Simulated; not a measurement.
# GdRu3B2, PBE: a self-consistent calculation at fixed positions

Program: an electronic-structure code (development build), plane waves with its own PAW datasets. The cell is a known structure type with other elements put in, at an estimated volume. It was generated, and needn't be a real material.

## Input

Lengths are in Å, energies in eV and positions fractional. Keys for the starting density, mixing and convergence are left out.

```yaml
crystal:
  lattice:
    - [5.54587427, 0.0, 0.0]
    - [-2.77293664, 4.80287298, 0.0]
    - [0.0, 0.0, 2.99777017]
  atoms:
    - { symbol: Gd, position: [0.0, 0.0, 0.0], spin: 7, spin_axis: [0.44721, 0.0, 0.89443] }
    - { symbol: Ru, position: [0.5, 0.0, 0.5], spin: 2, spin_axis: [0.44721, 0.0, -0.89443] }
    - { symbol: Ru, position: [0.5, 0.5, 0.5], spin: 2, spin_axis: [0.44721, 0.0, 0.89443] }
    - { symbol: Ru, position: [0.0, 0.5, 0.5], spin: 2, spin_axis: [0.44721, 0.0, -0.89443] }
    - { symbol: B, position: [0.3333, 0.6667, 0.0] }
    - { symbol: B, position: [0.6666, 0.3333, 0.0] }
kpoints:
  mp_grid: { grid: [4, 4, 6], shift: [0.0, 0.0, 0.0] }
magnetization:
  noncollinear: true
  spin_orbit: false
scf:
  occupations: { method: fermi_dirac }
hamiltonian:
  pseudopotentials: { kind: paw }
  xc: pbe
basis:
  ecutwfc: 420
```

## Result

- Free energy: -27282.8720 eV per cell, -4547.1453 eV per atom (its zero depends on the PAW datasets)
- Energy extrapolated to zero smearing: -27282.8008 eV per cell
- Valence electrons: 72
- k-points at the start of the run: 40
- Spin: spinor wavefunctions
- Total spin moment of the cell: about (2.3, 0.0, -6.4) μB

Electrons near each atom are the smooth valence density's integral over a sphere (radii in Å: Gd 1.40, Ru 1.40, B 1.15). The spheres may overlap, only waves up to 11 Å⁻¹ are summed, and the values aren't ionic charges. The spin moments are the program's own, under a smooth weight round each atom that overlaps its neighbours', so an atom can show some of a neighbour's spin and they needn't add up to the total.

| Atom | Electrons | Spin moment (x, y, z), μB |
|---|---|---|
| Gd 1 | 15.84 | 2.25, 0.00, -6.28 |
| Ru 2 | 15.49 | -0.03, 0.00, 0.08 |
| Ru 3 | 15.49 | -0.03, 0.00, 0.08 |
| Ru 4 | 15.49 | -0.03, 0.00, 0.08 |
| B 5 | 3.16 | 0.00, 0.00, 0.01 |
| B 6 | 3.16 | 0.00, 0.00, 0.01 |

Long-wave Fourier components of the smooth valence density, as its integral over the cell times exp(-iG·r), in electrons:

| h k l | d, Å | Re | Im |
|---|---|---|---|
| 0 1 0 | 4.803 | -1.11 | 0.00 |
| 1 0 0 | 4.803 | -1.11 | 0.00 |
| 1 -1 0 | 4.803 | -1.11 | 0.00 |
| 0 0 1 | 2.998 | -15.7 | 0.00 |
| 1 1 0 | 2.773 | 2.97 | 0.00 |
| 1 -2 0 | 2.773 | 2.97 | 0.00 |
| 2 -1 0 | 2.773 | 2.97 | 0.00 |
| 0 1 1 | 2.543 | 16.0 | 0.00 |
| 0 1 -1 | 2.543 | 16.0 | 0.00 |
| 1 0 1 | 2.543 | 16.0 | 0.00 |
| 1 0 -1 | 2.543 | 16.0 | 0.00 |
| 1 -1 1 | 2.543 | 16.0 | 0.00 |
| 1 -1 -1 | 2.543 | 16.0 | 0.00 |
| 0 2 0 | 2.401 | 30.0 | 0.00 |

This state isn't known to be the ground state.
